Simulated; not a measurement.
# Ga2ZrCe2, PBE: a self-consistent calculation at fixed positions

Program: an electronic-structure code (development build), plane waves with its own PAW datasets. The cell is a known structure type with other elements put in, then strained and with its atoms displaced. It was generated, and needn't be a real material.

## Input

Lengths are in Å, energies in eV and positions fractional. Keys for the starting density, mixing and convergence are left out.

```yaml
crystal:
  lattice:
    - [-0.00381, 4.599223, -0.022869]
    - [4.503317, -0.00381, 0.041187]
    - [2.196729, 2.327148, -6.096777]
  atoms:
    - { symbol: Ga, position: [0.385716, 0.367194, 0.231459] }
    - { symbol: Ga, position: [0.606896, 0.624183, 0.763567] }
    - { symbol: Zr, position: [0.985736, 0.975268, 0.986812] }
    - { symbol: Ce, position: [0.756204, 0.245415, 0.502418] }
    - { symbol: Ce, position: [0.268358, 0.737156, 0.512114] }
kpoints:
  mp_grid: { grid: [4, 4, 3], shift: [0.5, 0.5, 0.5] }
magnetization:
  spin_polarized: false
scf:
  occupations: { method: fermi_dirac }
  lower_state_search: "off"
hamiltonian:
  pseudopotentials: { kind: paw }
  xc: pbe
basis:
  ecutwfc: 420
```

## Result

- Free energy: -24900.1859 eV per cell, -4980.0372 eV per atom (its zero depends on the PAW datasets)
- Energy extrapolated to zero smearing: -24900.0277 eV per cell
- Valence electrons: 62
- k-points at the start of the run: 24
- Spin: not polarised

Electrons near each atom are the smooth valence density's integral over a sphere (radii in Å: Ga 1.40, Zr 1.40, Ce 1.40). The spheres may overlap, only waves up to 11 Å⁻¹ are summed, and the values aren't ionic charges.

| Atom | Electrons |
|---|---|
| Ga 1 | 12.10 |
| Ga 2 | 12.23 |
| Zr 3 | 9.66 |
| Ce 4 | 9.58 |
| Ce 5 | 9.59 |

Long-wave Fourier components of the smooth valence density, as its integral over the cell times exp(-iG·r), in electrons:

| h k l | d, Å | Re | Im |
|---|---|---|---|
| 0 0 1 | 6.105 | -6.49 | 1.72 |
| 1 0 1 | 4.318 | -6.25 | 0.68 |
| 1 0 0 | 4.290 | -8.92 | 0.38 |
| 0 1 0 | 4.249 | -7.13 | 0.84 |
| 0 1 1 | 4.200 | -9.02 | 1.18 |
| 1 -1 0 | 3.220 | 15.0 | 0.86 |
| 1 1 1 | 3.215 | 14.6 | 4.00 |
| 1 0 2 | 3.063 | 16.3 | 2.31 |
| 0 0 2 | 3.053 | -3.00 | -0.48 |
| 0 1 -1 | 3.046 | 18.3 | 0.62 |
| 1 0 -1 | 3.033 | 16.2 | 0.14 |
| 0 1 2 | 2.993 | 15.5 | 2.36 |
| 1 -1 1 | 2.871 | 13.4 | -1.37 |
| 1 1 0 | 2.852 | 14.7 | 1.16 |

This state isn't known to be the ground state.
